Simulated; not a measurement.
# Pd4Pb2La4, PBE: a self-consistent calculation at fixed positions

Program: an electronic-structure code (development build), plane waves with its own PAW datasets. The cell is disordered. It was generated, and needn't be a real material.

## Input

Lengths are in Å, energies in eV and positions fractional. Keys for the starting density, mixing and convergence are left out.

```yaml
crystal:
  lattice:
    - [6.232171, -0.275332, -0.534373]
    - [1.210303, 6.334138, 0.057301]
    - [0.224565, 0.354408, 6.272009]
  atoms:
    - { symbol: Pd, position: [0.947946, 0.856469, 0.218036] }
    - { symbol: Pd, position: [0.650136, 0.369374, 0.777163] }
    - { symbol: Pd, position: [0.983597, 0.086764, 0.844484] }
    - { symbol: Pd, position: [0.301353, 0.235894, 0.676163] }
    - { symbol: Pb, position: [0.412299, 0.437223, 0.332625] }
    - { symbol: Pb, position: [0.677424, 0.614048, 0.080923] }
    - { symbol: La, position: [0.223528, 0.640137, 0.886269] }
    - { symbol: La, position: [0.490131, 0.05488, 0.093959] }
    - { symbol: La, position: [0.734758, 0.794485, 0.626755] }
    - { symbol: La, position: [0.947873, 0.283185, 0.356138] }
kpoints:
  mp_grid: { grid: [3, 3, 3], shift: [0.0, 0.0, 0.5] }
magnetization:
  spin_polarized: false
scf:
  occupations: { method: fermi_dirac, width: 0.061 }
  lower_state_search: "off"
hamiltonian:
  pseudopotentials: { kind: paw }
  xc: pbe
basis:
  ecutwfc: 420
```

## Result

- Free energy: -76706.2065 eV per cell, -7670.6206 eV per atom (its zero depends on the PAW datasets)
- Energy extrapolated to zero smearing: -76706.1596 eV per cell
- Valence electrons: 144
- k-points at the start of the run: 14
- Spin: not polarised

Electrons near each atom are the smooth valence density's integral over a sphere (radii in Å: Pd 1.40, Pb 1.40, La 1.40). The spheres may overlap, only waves up to 11 Å⁻¹ are summed, and the values aren't ionic charges.

| Atom | Electrons |
|---|---|
| Pd 1 | 17.37 |
| Pd 2 | 17.49 |
| Pd 3 | 17.36 |
| Pd 4 | 17.48 |
| Pb 5 | 12.37 |
| Pb 6 | 12.58 |
| La 7 | 8.32 |
| La 8 | 8.37 |
| La 9 | 8.29 |
| La 10 | 8.32 |

Long-wave Fourier components of the smooth valence density, as its integral over the cell times exp(-iG·r), in electrons:

| h k l | d, Å | Re | Im |
|---|---|---|---|
| 0 1 0 | 6.363 | -2.49 | -17.0 |
| 0 0 1 | 6.258 | 14.6 | 12.1 |
| 1 0 0 | 6.185 | 1.64 | 11.3 |
| 1 1 0 | 4.802 | 14.3 | 9.30 |
| 0 1 1 | 4.650 | 33.2 | 13.5 |
| 1 0 -1 | 4.544 | -1.36 | 15.0 |
| 0 1 -1 | 4.295 | -20.8 | 11.0 |
| 1 0 1 | 4.266 | 8.69 | 4.32 |
| 1 -1 0 | 4.141 | 44.0 | -12.8 |
| 1 1 1 | 3.830 | 24.5 | -2.09 |
| 1 1 -1 | 3.790 | 1.44 | -11.3 |
| 1 -1 -1 | 3.613 | -6.80 | -4.26 |
| 1 -1 1 | 3.313 | -0.83 | -3.82 |
| 0 2 0 | 3.181 | -8.37 | 5.94 |

This state isn't known to be the ground state.
